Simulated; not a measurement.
# Zn2P2Ca, r2SCAN: a self-consistent calculation at fixed positions

Program: an electronic-structure code (development build), plane waves with its own PAW datasets. The cell matches entry 7221217 of the Crystallography Open Database, at 1.038 times its volume per atom.

## Input

Lengths are in Å, energies in eV and positions fractional. Keys for the starting density, mixing and convergence are left out.

```yaml
crystal:
  lattice:
    - [2.044072, 3.540436, 0.0]
    - [-2.044072, 3.540436, 0.0]
    - [0.0, 0.0, 6.92089]
  atoms:
    - { symbol: Zn, position: [0.3333, 0.3334, 0.6318] }
    - { symbol: Zn, position: [0.6667, 0.6666, 0.3682] }
    - { symbol: P, position: [0.3333, 0.3334, 0.2606] }
    - { symbol: P, position: [0.6667, 0.6666, 0.7394] }
    - { symbol: Ca, position: [0.0, 0.0, 0.0] }
kpoints:
  mp_grid: { grid: [5, 5, 3], shift: [0.0, 0.0, 0.5] }
magnetization:
  spin_polarized: false
scf:
  occupations: { method: fermi_dirac }
  lower_state_search: "off"
hamiltonian:
  pseudopotentials: { kind: paw }
  xc: r2scan
basis:
  ecutwfc: 500
```

## Result

- Free energy: -9995.4771 eV per cell, -1999.0954 eV per atom (its zero depends on the PAW datasets)
- Energy extrapolated to zero smearing: -9995.4770 eV per cell
- Valence electrons: 44
- k-points at the start of the run: 24
- Spin: not polarised

Electrons near each atom are the smooth valence density's integral over a sphere (radii in Å: Zn 1.40, P 1.39, Ca 1.40). The spheres may overlap, only waves up to 11 Å⁻¹ are summed, and the values aren't ionic charges.

| Atom | Electrons |
|---|---|
| Zn 1 | 11.28 |
| Zn 2 | 11.28 |
| P 3 | 4.65 |
| P 4 | 4.65 |
| Ca 5 | 8.43 |

Long-wave Fourier components of the smooth valence density, as its integral over the cell times exp(-iG·r), in electrons:

| h k l | d, Å | Re | Im |
|---|---|---|---|
| 0 0 1 | 6.921 | -6.86 | 0.00 |
| 0 1 0 | 3.540 | -5.33 | 0.00 |
| 1 1 0 | 3.540 | -5.31 | 0.00 |
| 1 0 0 | 3.540 | -5.31 | 0.00 |
| 0 0 2 | 3.460 | -0.12 | 0.00 |
| 0 1 1 | 3.152 | 19.3 | 0.00 |
| 0 1 -1 | 3.152 | 4.25 | 0.00 |
| 1 1 1 | 3.152 | 4.24 | 0.00 |
| 1 1 -1 | 3.152 | 19.3 | 0.00 |
| 1 0 1 | 3.152 | 19.3 | 0.00 |
| 1 0 -1 | 3.152 | 4.24 | 0.00 |
| 0 1 2 | 2.475 | -6.38 | 0.00 |
| 0 1 -2 | 2.475 | 19.1 | 0.00 |
| 1 0 2 | 2.475 | -6.39 | 0.00 |

This state isn't known to be the ground state.
